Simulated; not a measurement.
# BaBrO6C2, PBEsol with spin-orbit coupling: a self-consistent calculation at fixed positions

Program: an electronic-structure code (development build), plane waves with its own PAW datasets. The cell is a known structure type with other elements put in, then strained and with its atoms displaced. It was generated, and needn't be a real material.

## Input

Lengths are in Å, energies in eV and positions fractional. Keys for the starting density, mixing and convergence are left out.

```yaml
crystal:
  lattice:
    - [5.127243, -0.013949, 0.025558]
    - [-2.575701, 4.425587, -0.035396]
    - [0.036501, -2.974808, 5.806307]
  atoms:
    - { symbol: Ba, position: [0.526041, 0.007608, 0.513133] }
    - { symbol: Br, position: [0.981993, 0.993657, 0.998972] }
    - { symbol: O, position: [0.136597, 0.234601, 0.778849] }
    - { symbol: O, position: [0.543342, 0.628866, 0.776435] }
    - { symbol: O, position: [0.095569, 0.65855, 0.775284] }
    - { symbol: O, position: [0.407621, 0.321383, 0.21626] }
    - { symbol: O, position: [0.897601, 0.772713, 0.222808] }
    - { symbol: O, position: [0.909576, 0.321101, 0.23643] }
    - { symbol: C, position: [0.238648, 0.517581, 0.771692] }
    - { symbol: C, position: [0.756552, 0.459021, 0.212004] }
kpoints:
  mp_grid: { grid: [4, 5, 3], shift: [0.0, 0.5, 0.0] }
magnetization:
  noncollinear: true
  spin_orbit: true
scf:
  occupations: { method: fermi_dirac }
hamiltonian:
  pseudopotentials: { kind: paw_fr }
  xc: pbesol
basis:
  ecutwfc: 420
```

## Result

- Free energy: -12455.0445 eV per cell, -1245.5045 eV per atom (its zero depends on the PAW datasets)
- Energy extrapolated to zero smearing: -12454.9999 eV per cell
- Valence electrons: 61
- k-points at the start of the run: 31
- Spin: spinor wavefunctions, with every site's spin moment under 0.01 μB

Electrons near each atom are the smooth valence density's integral over a sphere (radii in Å: Ba 1.40, Br 1.40, O 0.95, C 1.06). The spheres may overlap, only waves up to 11 Å⁻¹ are summed, and the values aren't ionic charges.

| Atom | Electrons |
|---|---|
| Ba 1 | 7.29 |
| Br 2 | 6.52 |
| O 3 | 5.94 |
| O 4 | 5.84 |
| O 5 | 5.98 |
| O 6 | 5.63 |
| O 7 | 5.81 |
| O 8 | 5.86 |
| C 9 | 5.84 |
| C 10 | 4.84 |

Long-wave Fourier components of the smooth valence density, as its integral over the cell times exp(-iG·r), in electrons:

| h k l | d, Å | Re | Im |
|---|---|---|---|
| 0 0 1 | 5.791 | 4.78 | 0.71 |
| 0 1 -1 | 4.292 | 4.31 | 1.93 |
| 1 -1 0 | 4.292 | 5.28 | 1.03 |
| 1 0 0 | 4.291 | 5.97 | -1.02 |
| 1 -1 1 | 3.979 | -1.36 | -0.67 |
| 1 0 -1 | 3.937 | -3.73 | 0.88 |
| 0 1 0 | 3.922 | -5.56 | -1.67 |
| 0 1 -2 | 3.113 | 20.1 | 2.10 |
| 1 0 1 | 3.105 | 18.5 | -2.25 |
| 1 -1 -1 | 3.086 | 18.2 | -0.85 |
| 0 0 2 | 2.895 | -22.6 | -0.46 |
| 1 -1 2 | 2.756 | -8.97 | 0.14 |
| 1 0 -2 | 2.728 | -9.29 | 1.53 |
| 0 1 1 | 2.718 | -8.53 | -1.46 |

This state isn't known to be the ground state.
